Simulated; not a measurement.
# Pt7Ge4Sm3, PBE: a self-consistent calculation at fixed positions

Program: an electronic-structure code (development build), plane waves with its own PAW datasets. The cell is a known structure type with other elements put in, then strained and with its atoms displaced. It was generated, and needn't be a real material.

## Input

Lengths are in Å, energies in eV and positions fractional. Keys for the starting density, mixing and convergence are left out.

```yaml
crystal:
  lattice:
    - [-0.008392, 4.097177, -0.006002]
    - [7.869338, -2.064696, -0.043285]
    - [-1.626129, 2.06331, -7.747154]
  atoms:
    - { symbol: Pt, position: [0.041931, 0.70973, 0.674064] }
    - { symbol: Pt, position: [0.989132, 0.301593, 0.325535] }
    - { symbol: Ge, position: [0.196407, 0.322936, 0.972153] }
    - { symbol: Ge, position: [0.819756, 0.702237, 0.025505] }
    - { symbol: Pt, position: [0.379699, 0.604338, 0.847821] }
    - { symbol: Pt, position: [0.626328, 0.411861, 0.154065] }
    - { symbol: Sm, position: [0.183254, 0.664262, 0.320753] }
    - { symbol: Sm, position: [0.803562, 0.338456, 0.69753] }
    - { symbol: Pt, position: [0.521312, 0.499766, 0.490785] }
    - { symbol: Sm, position: [0.494669, 0.018259, 0.983428] }
    - { symbol: Ge, position: [0.351513, 0.147768, 0.406222] }
    - { symbol: Ge, position: [0.661639, 0.865756, 0.563667] }
    - { symbol: Pt, position: [0.167528, 0.070434, 0.72764] }
    - { symbol: Pt, position: [0.859965, 0.942141, 0.268082] }
kpoints:
  mp_grid: { grid: [5, 3, 3], shift: [0.0, 0.0, 0.0] }
magnetization:
  spin_polarized: false
scf:
  occupations: { method: fermi_dirac }
  lower_state_search: "off"
hamiltonian:
  pseudopotentials: { kind: paw }
  xc: pbe
basis:
  ecutwfc: 420
```

## Result

- Free energy: -129572.4840 eV per cell, -9255.1774 eV per atom (its zero depends on the PAW datasets)
- Energy extrapolated to zero smearing: -129571.3239 eV per cell
- Valence electrons: 230
- k-points at the start of the run: 23
- Spin: not polarised

Electrons near each atom are the smooth valence density's integral over a sphere (radii in Å: Pt 1.40, Ge 1.40, Sm 1.40). The spheres may overlap, only waves up to 11 Å⁻¹ are summed, and the values aren't ionic charges.

| Atom | Electrons |
|---|---|
| Pt 1 | 17.19 |
| Pt 2 | 17.28 |
| Ge 3 | 13.33 |
| Ge 4 | 13.25 |
| Pt 5 | 17.23 |
| Pt 6 | 17.27 |
| Sm 7 | 13.95 |
| Sm 8 | 13.88 |
| Pt 9 | 17.17 |
| Sm 10 | 13.72 |
| Ge 11 | 13.16 |
| Ge 12 | 13.12 |
| Pt 13 | 17.11 |
| Pt 14 | 17.15 |

Long-wave Fourier components of the smooth valence density, as its integral over the cell times exp(-iG·r), in electrons:

| h k l | d, Å | Re | Im |
|---|---|---|---|
| 0 0 1 | 7.753 | -10.7 | -1.02 |
| 0 1 0 | 7.708 | -16.6 | -0.94 |
| 0 1 -1 | 6.109 | 10.1 | -3.11 |
| 0 1 1 | 4.992 | -16.5 | 0.42 |
| 1 -1 1 | 3.890 | 4.63 | -5.22 |
| 1 0 0 | 3.879 | 2.16 | -1.68 |
| 0 0 2 | 3.877 | -9.08 | 7.49 |
| 0 2 0 | 3.854 | -0.86 | -0.18 |
| 1 -1 0 | 3.791 | 19.0 | -4.08 |
| 1 0 1 | 3.790 | 10.7 | -3.27 |
| 0 1 -2 | 3.779 | -18.4 | 4.28 |
| 0 2 -1 | 3.763 | -19.1 | 1.31 |
| 1 -1 2 | 3.231 | -14.4 | 0.51 |
| 1 -2 1 | 3.224 | -10.7 | -7.31 |

This state isn't known to be the ground state.
